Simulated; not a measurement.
# LaSi3Ru, r2SCAN: a self-consistent calculation at fixed positions

Program: an electronic-structure code (development build), plane waves with its own PAW datasets. The cell is a known structure type with other elements put in, at an estimated volume. It was generated, and needn't be a real material.

## Input

Lengths are in Å, energies in eV and positions fractional. Keys for the starting density, mixing and convergence are left out.

```yaml
crystal:
  lattice:
    - [0.0, 4.21236424, 0.0]
    - [4.21236424, 0.0, 0.0]
    - [2.10618163, 2.10618163, -4.83959121]
  atoms:
    - { symbol: La, position: [0.0, 0.0, 0.0] }
    - { symbol: Si, position: [0.7615, 0.2615, 0.477] }
    - { symbol: Si, position: [0.2615, 0.7615, 0.477] }
    - { symbol: Ru, position: [0.6553, 0.6553, 0.6894] }
    - { symbol: Si, position: [0.4112, 0.4112, 0.1776] }
kpoints:
  mp_grid: { grid: [5, 5, 4], shift: [0.0, 0.0, 0.5] }
magnetization:
  spin_polarized: false
scf:
  occupations: { method: fermi_dirac, width: 0.0471 }
  lower_state_search: "off"
hamiltonian:
  pseudopotentials: { kind: paw }
  xc: r2scan
basis:
  ecutwfc: 500
```

## Result

- Free energy: -14076.1104 eV per cell, -2815.2221 eV per atom (its zero depends on the PAW datasets)
- Energy extrapolated to zero smearing: -14076.1026 eV per cell
- Valence electrons: 39
- k-points at the start of the run: 30
- Spin: not polarised

Electrons near each atom are the smooth valence density's integral over a sphere (radii in Å: La 1.40, Si 1.40, Ru 1.40). The spheres may overlap, only waves up to 11 Å⁻¹ are summed, and the values aren't ionic charges.

| Atom | Electrons |
|---|---|
| La 1 | 8.30 |
| Si 2 | 3.72 |
| Si 3 | 3.72 |
| Ru 4 | 15.72 |
| Si 5 | 3.66 |

Long-wave Fourier components of the smooth valence density, as its integral over the cell times exp(-iG·r), in electrons:

| h k l | d, Å | Re | Im |
|---|---|---|---|
| 0 0 1 | 4.840 | -1.46 | 9.22 |
| 1 0 0 | 3.862 | -2.45 | 8.81 |
| 0 1 0 | 3.862 | -2.45 | 8.81 |
| 0 1 1 | 3.862 | -2.45 | -8.80 |
| 1 0 1 | 3.862 | -2.45 | -8.80 |
| 1 1 1 | 2.979 | 12.5 | 0.00 |
| 1 -1 0 | 2.979 | 12.5 | 0.00 |
| 1 0 -1 | 2.561 | 11.0 | 1.09 |
| 0 1 2 | 2.561 | 11.0 | -1.09 |
| 0 1 -1 | 2.561 | 11.0 | 1.09 |
| 1 0 2 | 2.561 | 11.0 | -1.09 |
| 1 1 0 | 2.537 | 1.17 | -7.16 |
| 1 1 2 | 2.537 | 1.17 | 7.15 |
| 1 -1 1 | 2.537 | 1.17 | 7.16 |

This state isn't known to be the ground state.
